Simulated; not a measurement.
# ThPd2Ge2, r2SCAN: a self-consistent calculation at fixed positions

Program: an electronic-structure code (development build), plane waves with its own PAW datasets. The cell matches entry 1539345 of the Crystallography Open Database, at 1.012 times its volume per atom.

## Input

Lengths are in Å, energies in eV and positions fractional. Keys for the starting density, mixing and convergence are left out.

```yaml
crystal:
  lattice:
    - [0.0, 4.312332, 0.0]
    - [4.312332, 0.0, 0.0]
    - [2.156166, 2.156166, -5.072387]
  atoms:
    - { symbol: Th, position: [0.0, 0.0, 0.0] }
    - { symbol: Pd, position: [0.75, 0.25, 0.5] }
    - { symbol: Pd, position: [0.25, 0.75, 0.5] }
    - { symbol: Ge, position: [0.375, 0.375, 0.25] }
    - { symbol: Ge, position: [0.625, 0.625, 0.75] }
kpoints:
  mp_grid: { grid: [5, 5, 4], shift: [0.5, 0.5, 0.5] }
magnetization:
  spin_polarized: false
scf:
  occupations: { method: methfessel_paxton, width: 0.0719 }
  lower_state_search: "off"
hamiltonian:
  pseudopotentials: { kind: paw }
  xc: r2scan
basis:
  ecutwfc: 500
```

## Result

- Free energy: -35826.0472 eV per cell, -7165.2094 eV per atom (its zero depends on the PAW datasets)
- Energy extrapolated to zero smearing: -35826.0469 eV per cell
- Valence electrons: 76
- k-points at the start of the run: 30
- Spin: not polarised

Electrons near each atom are the smooth valence density's integral over a sphere (radii in Å: Th 1.40, Pd 1.40, Ge 1.40). The spheres may overlap, only waves up to 11 Å⁻¹ are summed, and the values aren't ionic charges.

| Atom | Electrons |
|---|---|
| Th 1 | 8.43 |
| Pd 2 | 17.56 |
| Pd 3 | 17.56 |
| Ge 4 | 13.29 |
| Ge 5 | 13.29 |

Long-wave Fourier components of the smooth valence density, as its integral over the cell times exp(-iG·r), in electrons:

| h k l | d, Å | Re | Im |
|---|---|---|---|
| 0 0 1 | 5.072 | -22.9 | 0.00 |
| 0 1 0 | 3.969 | -9.79 | 0.00 |
| 0 1 1 | 3.969 | -9.79 | 0.00 |
| 1 0 0 | 3.969 | -9.79 | 0.00 |
| 1 0 1 | 3.969 | -9.79 | 0.00 |
| 1 1 1 | 3.049 | -0.34 | 0.00 |
| 1 -1 0 | 3.049 | -0.35 | 0.00 |
| 0 1 2 | 2.661 | 15.5 | 0.00 |
| 0 1 -1 | 2.661 | 15.5 | 0.00 |
| 1 0 2 | 2.661 | 15.5 | 0.00 |
| 1 0 -1 | 2.661 | 15.5 | 0.00 |
| 1 1 0 | 2.613 | 23.3 | 0.00 |
| 1 1 2 | 2.613 | 23.3 | 0.00 |
| 1 -1 1 | 2.613 | 23.3 | 0.00 |

This state isn't known to be the ground state.
